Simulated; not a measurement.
# I2S14Hg6Cl4, a composed functional: a self-consistent calculation at fixed positions

Program: an electronic-structure code (development build), plane waves with its own PAW datasets. The cell is a stack of two films. It was generated, and needn't be a real material.

## Input

Lengths are in Å, energies in eV and positions fractional. Keys for the starting density, mixing and convergence are left out.

```yaml
crystal:
  lattice:
    - [7.191608, 0.063199, 0.07366]
    - [-2.723315, -8.266047, 0.021236]
    - [0.135113, -0.074988, 13.278176]
  atoms:
    - { symbol: I, position: [0.627591, 0.313564, 0.370473] }
    - { symbol: I, position: [0.360238, 0.761807, 0.411283] }
    - { symbol: S, position: [0.401607, 0.760189, 0.051703] }
    - { symbol: S, position: [0.367273, 0.917803, 0.282328] }
    - { symbol: S, position: [0.558494, 0.532165, 0.283627] }
    - { symbol: S, position: [0.20142, 0.143121, 0.045794] }
    - { symbol: S, position: [0.772573, 0.160712, 0.285938] }
    - { symbol: S, position: [0.016213, 0.524466, 0.047006] }
    - { symbol: S, position: [0.756379, 0.933886, 0.044337] }
    - { symbol: S, position: [0.985564, 0.732486, 0.292975] }
    - { symbol: S, position: [0.213623, 0.348129, 0.281788] }
    - { symbol: S, position: [0.565745, 0.332691, 0.043137] }
    - { symbol: Hg, position: [0.676496, 0.470096, 0.681781] }
    - { symbol: Hg, position: [0.312853, 0.606282, 0.918127] }
    - { symbol: Hg, position: [0.892018, 0.148837, 0.709474] }
    - { symbol: Hg, position: [0.332638, 0.695771, 0.65384] }
    - { symbol: Hg, position: [0.475472, 0.066893, 0.831924] }
    - { symbol: Hg, position: [0.279507, 0.266459, 0.537808] }
    - { symbol: S, position: [0.776476, 0.329372, 0.830422] }
    - { symbol: S, position: [0.224226, 0.79599, 0.803883] }
    - { symbol: S, position: [0.515561, 0.567252, 0.536377] }
    - { symbol: S, position: [0.998732, 0.009563, 0.548789] }
    - { symbol: Cl, position: [0.502659, 0.04882, 0.564583] }
    - { symbol: Cl, position: [0.746233, 0.799545, 0.801493] }
    - { symbol: Cl, position: [0.289714, 0.319458, 0.793078] }
    - { symbol: Cl, position: [0.009158, 0.519276, 0.552918] }
kpoints:
  mp_grid: { grid: [3, 3, 2], shift: [0.0, 0.0, 0.0] }
magnetization:
  spin_polarized: false
scf:
  occupations: { method: gaussian, width: 0.0118 }
  lower_state_search: "off"
hamiltonian:
  pseudopotentials: { kind: paw }
  xc: { exchange: { slater: 0.59, rpbe: 0.41 }, correlation: lda }
basis:
  ecutwfc: 420
```

## Result

- Free energy: -113749.4452 eV per cell, -4374.9787 eV per atom (its zero depends on the PAW datasets)
- Energy extrapolated to zero smearing: -113749.4439 eV per cell
- Valence electrons: 266
- k-points at the start of the run: 10
- Spin: not polarised

Electrons near each atom are the smooth valence density's integral over a sphere (radii in Å: I 1.40, S 1.32, Hg 1.40, Cl 1.28). The spheres may overlap, only waves up to 11 Å⁻¹ are summed, and the values aren't ionic charges.

| Atom | Electrons |
|---|---|
| I 1 | 15.13 |
| I 2 | 15.16 |
| S 3 | 5.14 |
| S 4 | 5.23 |
| S 5 | 5.05 |
| S 6 | 4.76 |
| S 7 | 5.18 |
| S 8 | 4.88 |
| S 9 | 4.80 |
| S 10 | 4.83 |
| S 11 | 4.86 |
| S 12 | 4.77 |
| Hg 13 | 18.46 |
| Hg 14 | 18.68 |
| Hg 15 | 18.43 |
| Hg 16 | 18.57 |
| Hg 17 | 18.44 |
| Hg 18 | 18.49 |
| S 19 | 5.11 |
| S 20 | 5.27 |
| S 21 | 5.24 |
| S 22 | 5.02 |
| Cl 23 | 6.13 |
| Cl 24 | 6.09 |
| Cl 25 | 6.13 |
| Cl 26 | 6.16 |

Long-wave Fourier components of the smooth valence density, as its integral over the cell times exp(-iG·r), in electrons:

| h k l | d, Å | Re | Im |
|---|---|---|---|
| 0 0 1 | 13.275 | -35.4 | 57.9 |
| 0 1 0 | 8.241 | -20.2 | -13.1 |
| 0 1 1 | 7.039 | 14.2 | 14.5 |
| 0 1 -1 | 6.965 | 3.31 | 13.5 |
| 1 0 0 | 6.809 | -53.6 | -28.0 |
| 0 0 2 | 6.638 | -12.6 | 9.38 |
| 1 -1 0 | 6.345 | -27.9 | 15.1 |
| 1 0 1 | 6.116 | 8.29 | -3.45 |
| 1 0 -1 | 6.003 | 4.63 | 9.38 |
| 1 -1 1 | 5.753 | -24.8 | 4.96 |
| 1 -1 -1 | 5.697 | 7.55 | 13.7 |
| 0 1 2 | 5.199 | -14.7 | 16.1 |
| 0 1 -2 | 5.140 | -4.66 | 0.18 |
| 1 0 2 | 4.809 | 4.17 | -63.7 |

This state isn't known to be the ground state.
